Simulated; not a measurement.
# Hg2W2O8, LDA: a self-consistent calculation at fixed positions

Program: an electronic-structure code (development build), plane waves with its own PAW datasets. The cell is a slab in vacuum. It was generated, and needn't be a real material.

## Input

Lengths are in Å, energies in eV and positions fractional. Keys for the starting density, mixing and convergence are left out.

```yaml
crystal:
  lattice:
    - [6.134887, 0.0, 0.0]
    - [0.001402, -5.250179, 0.0]
    - [0.0, 0.0, 17.890499]
  atoms:
    - { symbol: Hg, position: [0.065411, 0.376482, 0.257993] }
    - { symbol: Hg, position: [0.587856, 0.863546, 0.259405] }
    - { symbol: W, position: [0.015507, 0.915165, 0.106372] }
    - { symbol: W, position: [0.63871, 0.411307, 0.107637] }
    - { symbol: O, position: [0.89858, 0.216188, 0.170388] }
    - { symbol: O, position: [0.903554, 0.58217, 0.046871] }
    - { symbol: O, position: [0.723979, 0.087926, 0.051321] }
    - { symbol: O, position: [0.742194, 0.720171, 0.165718] }
    - { symbol: O, position: [0.190624, 0.759779, 0.178002] }
    - { symbol: O, position: [0.204573, 0.03353, 0.041027] }
    - { symbol: O, position: [0.447667, 0.534191, 0.040657] }
    - { symbol: O, position: [0.442278, 0.296825, 0.1841] }
kpoints:
  mp_grid: { grid: [3, 4, 1], shift: [0.0, 0.0, 0.0] }
magnetization:
  spin_polarized: false
scf:
  occupations: { method: fermi_dirac }
  lower_state_search: "off"
hamiltonian:
  pseudopotentials: { kind: paw }
  xc: lda
basis:
  ecutwfc: 420
```

## Result

- Free energy: -51736.1060 eV per cell, -4311.3422 eV per atom (its zero depends on the PAW datasets)
- Energy extrapolated to zero smearing: -51735.9854 eV per cell
- Valence electrons: 116
- k-points at the start of the run: 7
- Spin: not polarised

Electrons near each atom are the smooth valence density's integral over a sphere (radii in Å: Hg 1.40, W 1.40, O 0.95). The spheres may overlap, only waves up to 11 Å⁻¹ are summed, and the values aren't ionic charges.

| Atom | Electrons |
|---|---|
| Hg 1 | 18.43 |
| Hg 2 | 18.42 |
| W 3 | 13.01 |
| W 4 | 12.98 |
| O 5 | 5.63 |
| O 6 | 5.44 |
| O 7 | 5.47 |
| O 8 | 5.64 |
| O 9 | 5.56 |
| O 10 | 5.58 |
| O 11 | 5.53 |
| O 12 | 5.51 |

Long-wave Fourier components of the smooth valence density, as its integral over the cell times exp(-iG·r), in electrons:

| h k l | d, Å | Re | Im |
|---|---|---|---|
| 0 0 1 | 17.890 | 53.2 | -84.0 |
| 0 0 2 | 8.945 | -25.4 | -52.0 |
| 1 0 0 | 6.135 | 6.06 | 13.0 |
| 0 0 3 | 5.963 | -11.4 | 0.71 |
| 1 0 1 | 5.803 | 12.8 | 3.90 |
| 1 0 -1 | 5.803 | -5.02 | 12.6 |
| 0 1 0 | 5.250 | -2.07 | 0.81 |
| 1 0 2 | 5.059 | 9.67 | -4.87 |
| 1 0 -2 | 5.059 | -10.3 | 5.35 |
| 0 1 1 | 5.038 | 0.20 | 1.87 |
| 0 1 -1 | 5.038 | -1.17 | -1.85 |
| 0 1 2 | 4.528 | 1.49 | 0.17 |
| 0 1 -2 | 4.528 | 1.73 | -1.07 |
| 0 0 4 | 4.473 | 15.6 | -14.5 |

This state isn't known to be the ground state.
